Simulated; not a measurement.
# GaOs3N, PBE: a self-consistent calculation at fixed positions

Program: an electronic-structure code (development build), plane waves with its own PAW datasets. The cell is a known structure type with other elements put in, at an estimated volume. It was generated, and needn't be a real material.

## Input

Lengths are in Å, energies in eV and positions fractional. Keys for the starting density, mixing and convergence are left out.

```yaml
crystal:
  lattice:
    - [3.949015, 0.0, 0.0]
    - [0.0, 3.949015, 0.0]
    - [0.0, 0.0, 3.949015]
  atoms:
    - { symbol: Ga, position: [0.0, 0.0, 0.0] }
    - { symbol: Os, position: [0.0, 0.5, 0.5], spin: 2, spin_axis: [0.0, 0.0, 1.0] }
    - { symbol: Os, position: [0.5, 0.0, 0.5], spin: -2, spin_axis: [0.0, 0.0, 1.0] }
    - { symbol: Os, position: [0.5, 0.5, 0.0], spin: 2, spin_axis: [0.0, 0.0, 1.0] }
    - { symbol: "N", position: [0.5, 0.5, 0.5] }
kpoints:
  mp_grid: { grid: [5, 5, 5], shift: [0.5, 0.5, 0.5] }
magnetization:
  noncollinear: true
  spin_orbit: false
scf:
  occupations: { method: fermi_dirac, width: 0.0191 }
hamiltonian:
  pseudopotentials: { kind: paw }
  xc: pbe
basis:
  ecutwfc: 420
```

## Result

- Free energy: -38317.0906 eV per cell, -7663.4181 eV per atom (its zero depends on the PAW datasets)
- Energy extrapolated to zero smearing: -38317.0884 eV per cell
- Valence electrons: 66
- k-points at the start of the run: 18
- Spin: spinor wavefunctions, with every site's spin moment under 0.01 μB

Electrons near each atom are the smooth valence density's integral over a sphere (radii in Å: Ga 1.40, Os 1.40, N 1.02). The spheres may overlap, only waves up to 11 Å⁻¹ are summed, and the values aren't ionic charges.

| Atom | Electrons |
|---|---|
| Ga 1 | 12.25 |
| Os 2 | 15.41 |
| Os 3 | 15.41 |
| Os 4 | 15.41 |
| N 5 | 5.63 |

Long-wave Fourier components of the smooth valence density, as its integral over the cell times exp(-iG·r), in electrons:

| h k l | d, Å | Re | Im |
|---|---|---|---|
| 0 0 1 | 3.949 | -4.83 | 0.00 |
| 0 1 0 | 3.949 | -4.83 | 0.00 |
| 1 0 0 | 3.949 | -4.83 | 0.00 |
| 0 1 1 | 2.792 | 3.24 | 0.00 |
| 0 1 -1 | 2.792 | 3.24 | 0.00 |
| 1 0 1 | 2.792 | 3.24 | 0.00 |
| 1 0 -1 | 2.792 | 3.24 | 0.00 |
| 1 1 0 | 2.792 | 3.24 | 0.00 |
| 1 -1 0 | 2.792 | 3.24 | 0.00 |
| 1 1 1 | 2.280 | 24.3 | 0.00 |
| 1 1 -1 | 2.280 | 24.3 | 0.00 |
| 1 -1 1 | 2.280 | 24.3 | 0.00 |
| 1 -1 -1 | 2.280 | 24.3 | 0.00 |
| 0 0 2 | 1.974 | 23.9 | 0.00 |

This state isn't known to be the ground state.
